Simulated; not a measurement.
# NCPH5, PBEsol: a self-consistent calculation at fixed positions

Program: an electronic-structure code (development build), plane waves with its own PAW datasets. The system is an isolated atom, molecule or cluster in a periodic box.

## Input

Lengths are in Å, energies in eV and positions fractional. Keys for the starting density, mixing and convergence are left out.

```yaml
crystal:
  lattice:
    - [12.775567, 0.0, 0.0]
    - [0.0, 11.820487, 0.0]
    - [0.0, 0.0, 11.575111]
  atoms:
    - { symbol: "N", position: [0.515597815, 0.548244886, 0.472509945] }
    - { symbol: C, position: [0.438245606, 0.455810133, 0.480072126], spin: 1.0 }
    - { symbol: P, position: [0.636687489, 0.484368797, 0.493584015] }
    - { symbol: H, position: [0.504912681, 0.600873955, 0.535585193] }
    - { symbol: H, position: [0.431679448, 0.42912708, 0.568687936] }
    - { symbol: H, position: [0.363312511, 0.488716875, 0.461277113] }
    - { symbol: H, position: [0.612807722, 0.413565255, 0.591032805] }
    - { symbol: H, position: [0.631869859, 0.399126045, 0.408967195] }
kpoints:
  mp_grid: { grid: [1, 1, 1], shift: [0.0, 0.0, 0.0] }
magnetization:
  spin_polarized: true
scf:
  occupations: { method: gaussian, width: 0.0165 }
hamiltonian:
  pseudopotentials: { kind: paw }
  xc: pbesol
basis:
  ecutwfc: 420
```

## Result

- Free energy: -1440.9513 eV per cell, -180.1189 eV per atom (its zero depends on the PAW datasets)
- Energy extrapolated to zero smearing: -1440.9513 eV per cell
- Valence electrons: 19
- k-points at the start of the run: 1
- Spin: collinear
- Total spin moment of the cell: about 1.0 μB

Electrons near each atom are the smooth valence density's integral over a sphere (radii in Å: N 1.02, C 1.06, P 1.39, H 0.66). The spheres may overlap, only waves up to 11 Å⁻¹ are summed, and the values aren't ionic charges. The spin moments are the program's own, from other spheres that don't overlap.

| Atom | Electrons | Spin moment, μB |
|---|---|---|
| N 1 | 5.42 | 0.01 |
| C 2 | 4.33 | 0.16 |
| P 3 | 5.33 | 0.01 |
| H 4 | 1.05 | 0.01 |
| H 5 | 0.89 | 0.01 |
| H 6 | 0.92 | 0.01 |
| H 7 | 0.73 | 0.01 |
| H 8 | 0.75 | 0.00 |

Long-wave Fourier components of the smooth valence density, as its integral over the cell times exp(-iG·r), in electrons:

| h k l | d, Å | Re | Im |
|---|---|---|---|
| 1 0 0 | 12.776 | -15.4 | 2.88 |
| 0 1 0 | 11.820 | -17.2 | -1.04 |
| 0 0 1 | 11.575 | -17.7 | -1.25 |
| 1 1 0 | 8.676 | 14.2 | -2.05 |
| 1 -1 0 | 8.676 | 13.7 | -2.97 |
| 1 0 1 | 8.578 | 14.4 | -1.49 |
| 1 0 -1 | 8.578 | 14.3 | -3.56 |
| 0 1 1 | 8.270 | 16.2 | 1.99 |
| 0 1 -1 | 8.270 | 15.9 | -0.35 |
| 1 1 1 | 6.942 | -13.4 | 0.89 |
| 1 1 -1 | 6.942 | -13.0 | 2.90 |
| 1 -1 1 | 6.942 | -12.7 | 1.57 |
| 1 -1 -1 | 6.942 | -13.1 | 3.47 |
| 2 0 0 | 6.388 | 7.81 | -2.58 |

This state isn't known to be the ground state.
